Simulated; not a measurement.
# O6W2, a composed functional: a self-consistent calculation at fixed positions

Program: an electronic-structure code (development build), plane waves with its own PAW datasets. The cell is strained, with displaced atoms. It was generated, and needn't be a real material.

## Input

Lengths are in Å, energies in eV and positions fractional. Keys for the starting density, mixing and convergence are left out.

```yaml
crystal:
  lattice:
    - [5.65658014, 0.00229739, 0.00276253]
    - [0.00229739, 5.6493118, -0.02165032]
    - [0.0018614, -0.01458806, 3.80767704]
  atoms:
    - { symbol: O, position: [0.25039517, 0.25124407, 0.48444937] }
    - { symbol: O, position: [0.74884669, 0.75359355, 0.52691705] }
    - { symbol: W, position: [0.25721169, 0.25442099, 0.9368621] }
    - { symbol: W, position: [0.74904646, 0.74702526, 0.08506611] }
    - { symbol: O, position: [0.99625703, 0.00683639, 0.99615986] }
    - { symbol: O, position: [0.49664373, 0.00792893, 0.00288157] }
    - { symbol: O, position: [0.4956177, 0.50455459, 0.00690929] }
    - { symbol: O, position: [0.99657477, 0.50693031, 0.99476793] }
kpoints:
  mp_grid: { grid: [2, 2, 3], shift: [0, 0, 0] }
magnetization:
  spin_polarized: false
scf:
  occupations: { method: fermi_dirac }
hamiltonian:
  pseudopotentials: { kind: paw }
  xc:
    exchange: hjs_pbesol
    correlation: pbesol
    exx: { coeff: 0.233, omega: 0.171 }
basis:
  ecutwfc: 420
```

## Result

The hybrid ran on the mesh above. Its free energy and density were then corrected to a 3×3×5 mesh, by adding the change that a PBEsol run showed between the two meshes.

- Free energy: -23951.3120 eV per cell, -2993.9140 eV per atom (its zero depends on the PAW datasets)
- Valence electrons: 64
- k-points at the start of the run: 8
- Spin: not polarised

Electrons near each atom are the smooth valence density's integral over a sphere (radii in Å: O 0.95, W 1.40). The spheres may overlap, only waves up to 11 Å⁻¹ are summed, and the values aren't ionic charges.

| Atom | Electrons |
|---|---|
| O 1 | 5.87 |
| O 2 | 5.90 |
| W 3 | 13.08 |
| W 4 | 13.12 |
| O 5 | 5.65 |
| O 6 | 5.69 |
| O 7 | 5.71 |
| O 8 | 5.68 |

Long-wave Fourier components of the smooth valence density, as its integral over the cell times exp(-iG·r), in electrons:

| h k l | d, Å | Re | Im |
|---|---|---|---|
| 1 0 0 | 5.657 | -0.57 | -0.03 |
| 0 1 0 | 5.649 | -0.39 | -0.14 |
| 1 1 0 | 3.999 | -28.0 | 0.72 |
| 1 -1 0 | 3.996 | 28.1 | -0.21 |
| 0 0 1 | 3.808 | 25.7 | -0.73 |
| 0 1 -1 | 3.169 | -5.86 | -0.59 |
| 1 0 1 | 3.160 | 5.17 | 0.02 |
| 1 0 -1 | 3.157 | -5.76 | -0.84 |
| 0 1 1 | 3.146 | 5.09 | -0.40 |
| 2 0 0 | 2.828 | -4.44 | 1.33 |
| 0 2 0 | 2.825 | -4.48 | -1.08 |
| 1 -1 1 | 2.765 | 2.93 | -1.07 |
| 1 1 -1 | 2.764 | -2.65 | -0.04 |
| 1 1 1 | 2.751 | -3.15 | 0.67 |

This state isn't known to be the ground state.
